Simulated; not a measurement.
# La2Fe2As2O2, PBE: a self-consistent calculation at fixed positions

Program: an electronic-structure code (development build), plane waves with its own PAW datasets. The cell is strained, with displaced atoms. It was generated, and needn't be a real material.

## Input

Lengths are in Å, energies in eV and positions fractional. Keys for the starting density, mixing and convergence are left out.

```yaml
crystal:
  lattice:
    - [4.025916, -0.011287, -0.011052]
    - [-0.011287, 4.043731, 0.024119]
    - [-0.02394, 0.052245, 8.755725]
  atoms:
    - { symbol: La, position: [0.262095, 0.240982, 0.134949] }
    - { symbol: La, position: [0.753636, 0.763795, 0.854383] }
    - { symbol: Fe, position: [0.741125, 0.246617, 0.50127] }
    - { symbol: Fe, position: [0.247928, 0.75246, 0.503662] }
    - { symbol: As, position: [0.25943, 0.244218, 0.649061] }
    - { symbol: As, position: [0.742739, 0.737714, 0.34939] }
    - { symbol: O, position: [0.768524, 0.251478, 0.998429] }
    - { symbol: O, position: [0.260074, 0.751717, 0.996061] }
kpoints:
  mp_grid: { grid: [5, 5, 2], shift: [0.5, 0.5, 0.0] }
magnetization:
  spin_polarized: true
scf:
  occupations: { method: fermi_dirac, width: 0.0864 }
hamiltonian:
  pseudopotentials: { kind: paw }
  xc: pbe
basis:
  ecutwfc: 420
```

## Result

- Free energy: -32317.7539 eV per cell, -4039.7192 eV per atom (its zero depends on the PAW datasets)
- Energy extrapolated to zero smearing: -32317.6939 eV per cell
- Valence electrons: 96
- k-points at the start of the run: 26
- Spin: collinear
- Total spin moment of the cell: about 0.0 μB

Electrons near each atom are the smooth valence density's integral over a sphere (radii in Å: La 1.40, Fe 1.40, As 1.40, O 0.95). The spheres may overlap, only waves up to 11 Å⁻¹ are summed, and the values aren't ionic charges. The spin moments are the program's own, from other spheres that don't overlap.

| Atom | Electrons | Spin moment, μB |
|---|---|---|
| La 1 | 8.32 | 0.00 |
| La 2 | 8.30 | 0.00 |
| Fe 3 | 15.76 | -1.85 |
| Fe 4 | 15.75 | 1.88 |
| As 5 | 14.38 | 0.00 |
| As 6 | 14.30 | 0.00 |
| O 7 | 5.72 | 0.01 |
| O 8 | 5.72 | -0.01 |

Long-wave Fourier components of the smooth valence density, as its integral over the cell times exp(-iG·r), in electrons:

| h k l | d, Å | Re | Im |
|---|---|---|---|
| 0 0 1 | 8.755 | -23.5 | 1.00 |
| 0 0 2 | 4.378 | 27.7 | -0.71 |
| 0 1 0 | 4.043 | 0.89 | -0.04 |
| 1 0 0 | 4.026 | -1.86 | -0.02 |
| 0 1 1 | 3.688 | 10.0 | 1.02 |
| 1 0 -1 | 3.665 | -8.93 | -0.48 |
| 0 1 -1 | 3.654 | -9.42 | -1.37 |
| 1 0 1 | 3.650 | 11.6 | 0.09 |
| 0 1 2 | 2.988 | -26.3 | -1.70 |
| 1 0 -2 | 2.971 | 27.1 | -1.26 |
| 1 0 2 | 2.955 | -26.8 | -0.21 |
| 0 1 -2 | 2.953 | 26.8 | 0.27 |
| 0 0 3 | 2.918 | -1.42 | 1.10 |
| 1 -1 0 | 2.861 | -4.14 | -1.51 |

This state isn't known to be the ground state.
